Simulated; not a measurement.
# TmS2K, a composed functional: a self-consistent calculation at fixed positions

Program: an electronic-structure code (development build), plane waves with its own PAW datasets. The cell is a known structure type with other elements put in, at an estimated volume. It was generated, and needn't be a real material.

## Input

Lengths are in Å, energies in eV and positions fractional. Keys for the starting density, mixing and convergence are left out.

```yaml
crystal:
  lattice:
    - [4.10683958, 0.0, 0.0]
    - [-2.05341979, 3.55662882, 0.0]
    - [-2.05341979, 1.18553963, 6.91041679]
  atoms:
    - { symbol: Tm, position: [0.0, 0.0, 0.0] }
    - { symbol: S, position: [0.25731, 0.74269, 0.77193] }
    - { symbol: S, position: [0.74269, 0.25731, 0.22807] }
    - { symbol: K, position: [0.5, 0.5, 0.5] }
kpoints:
  mp_grid: { grid: [5, 5, 3], shift: [0.0, 0.0, 0.0] }
magnetization:
  spin_polarized: false
scf:
  occupations: { method: tetrahedron }
  lower_state_search: "off"
hamiltonian:
  pseudopotentials: { kind: paw }
  xc:
    exchange: { pbe: { weight: 1.0, kappa: 0.897, mu: 0.1961 } }
    correlation: pbe
basis:
  ecutwfc: 420
```

## Result

- Free energy: -16217.2444 eV per cell, -4054.3111 eV per atom (its zero depends on the PAW datasets)
- Valence electrons: 44
- k-points at the start of the run: 24
- Spin: not polarised

Electrons near each atom are the smooth valence density's integral over a sphere (radii in Å: Tm 1.40, S 1.32, K 1.40). The spheres may overlap, only waves up to 11 Å⁻¹ are summed, and the values aren't ionic charges.

| Atom | Electrons |
|---|---|
| Tm 1 | 20.73 |
| S 2 | 5.30 |
| S 3 | 5.30 |
| K 4 | 7.92 |

Long-wave Fourier components of the smooth valence density, as its integral over the cell times exp(-iG·r), in electrons:

| h k l | d, Å | Re | Im |
|---|---|---|---|
| 0 0 1 | 6.910 | 14.5 | 0.00 |
| 1 0 0 | 3.505 | 10.9 | 0.00 |
| 1 -1 -1 | 3.505 | 10.9 | 0.00 |
| 0 1 0 | 3.505 | 10.9 | 0.00 |
| 0 0 2 | 3.455 | 16.2 | 0.00 |
| 0 1 1 | 3.364 | 15.9 | 0.00 |
| 1 0 -1 | 3.364 | 15.9 | 0.00 |
| 1 -1 0 | 3.364 | 15.9 | 0.00 |
| 0 1 -1 | 2.933 | 25.5 | 0.00 |
| 1 0 1 | 2.933 | 25.5 | 0.00 |
| 1 -1 -2 | 2.933 | 25.5 | 0.00 |
| 0 1 2 | 2.700 | 9.19 | 0.00 |
| 1 0 -2 | 2.700 | 9.19 | 0.00 |
| 1 -1 1 | 2.700 | 9.19 | 0.00 |

This state isn't known to be the ground state.
